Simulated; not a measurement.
# Fe2Br4, r2SCAN: a self-consistent calculation at fixed positions

Program: an electronic-structure code (development build), plane waves with its own PAW datasets. The cell is a slab in vacuum. It was generated, and needn't be a real material.

## Input

Lengths are in Å, energies in eV and positions fractional. Keys for the starting density, mixing and convergence are left out.

```yaml
crystal:
  lattice:
    - [3.722106, 0.0, 0.0]
    - [-0.322471, -6.076292, 0.0]
    - [0.0, 0.0, 22.17408748]
  atoms:
    - { symbol: Fe, position: [0.572916, 0.981267, 0.48002208] }
    - { symbol: Fe, position: [0.075032, 0.980335, 0.61666968] }
    - { symbol: Br, position: [0.587986, 0.247681, 0.38333032] }
    - { symbol: Br, position: [0.077168, 0.218041, 0.52624997] }
    - { symbol: Br, position: [0.082275, 0.752774, 0.43053072] }
    - { symbol: Br, position: [0.549334, 0.73169, 0.56913626] }
kpoints:
  mp_grid: { grid: [5, 3, 1], shift: [0.5, 0.0, 0.0] }
magnetization:
  spin_polarized: false
scf:
  occupations: { method: fermi_dirac }
  lower_state_search: "off"
hamiltonian:
  pseudopotentials: { kind: paw }
  xc: r2scan
efield:
  axis: 3
  dipole_correction: true
basis:
  ecutwfc: 500
```

## Result

- Free energy: -20140.1367 eV per cell, -3356.6895 eV per atom (its zero depends on the PAW datasets)
- Energy extrapolated to zero smearing: -20140.0098 eV per cell
- Valence electrons: 60
- k-points at the start of the run: 8
- Spin: not polarised

Electrons near each atom are the smooth valence density's integral over a sphere (radii in Å: Fe 1.40, Br 1.40). The spheres may overlap, only waves up to 11 Å⁻¹ are summed, and the values aren't ionic charges.

| Atom | Electrons |
|---|---|
| Fe 1 | 15.31 |
| Fe 2 | 15.09 |
| Br 3 | 5.90 |
| Br 4 | 6.10 |
| Br 5 | 6.02 |
| Br 6 | 6.08 |

Long-wave Fourier components of the smooth valence density, as the integral over the cell of the density times exp(-iG·r), in electrons:

| h k l | d, Å | Re | Im |
|---|---|---|---|
| 0 0 1 | 22.174 | -52.0 | 5.02 |
| 0 0 2 | 11.087 | 32.0 | -7.03 |
| 0 0 3 | 7.391 | -10.0 | 4.55 |
| 0 1 0 | 6.076 | 29.4 | 3.56 |
| 0 1 1 | 5.860 | -29.2 | 3.97 |
| 0 1 -1 | 5.860 | -21.6 | -11.1 |
| 0 0 4 | 5.543 | -4.37 | 1.62 |
| 0 1 2 | 5.329 | 20.6 | -6.98 |
| 0 1 -2 | 5.329 | 10.8 | 13.3 |
| 0 1 3 | 4.694 | -7.78 | 4.10 |
| 0 1 -3 | 4.694 | -2.83 | -7.56 |
| 0 0 5 | 4.435 | 7.12 | -8.79 |
| 0 1 4 | 4.095 | -2.76 | 2.63 |
| 0 1 -4 | 4.095 | 1.42 | -4.20 |

This state isn't known to be the ground state. Spin polarisation was switched off, and a magnetic state may lie much lower.
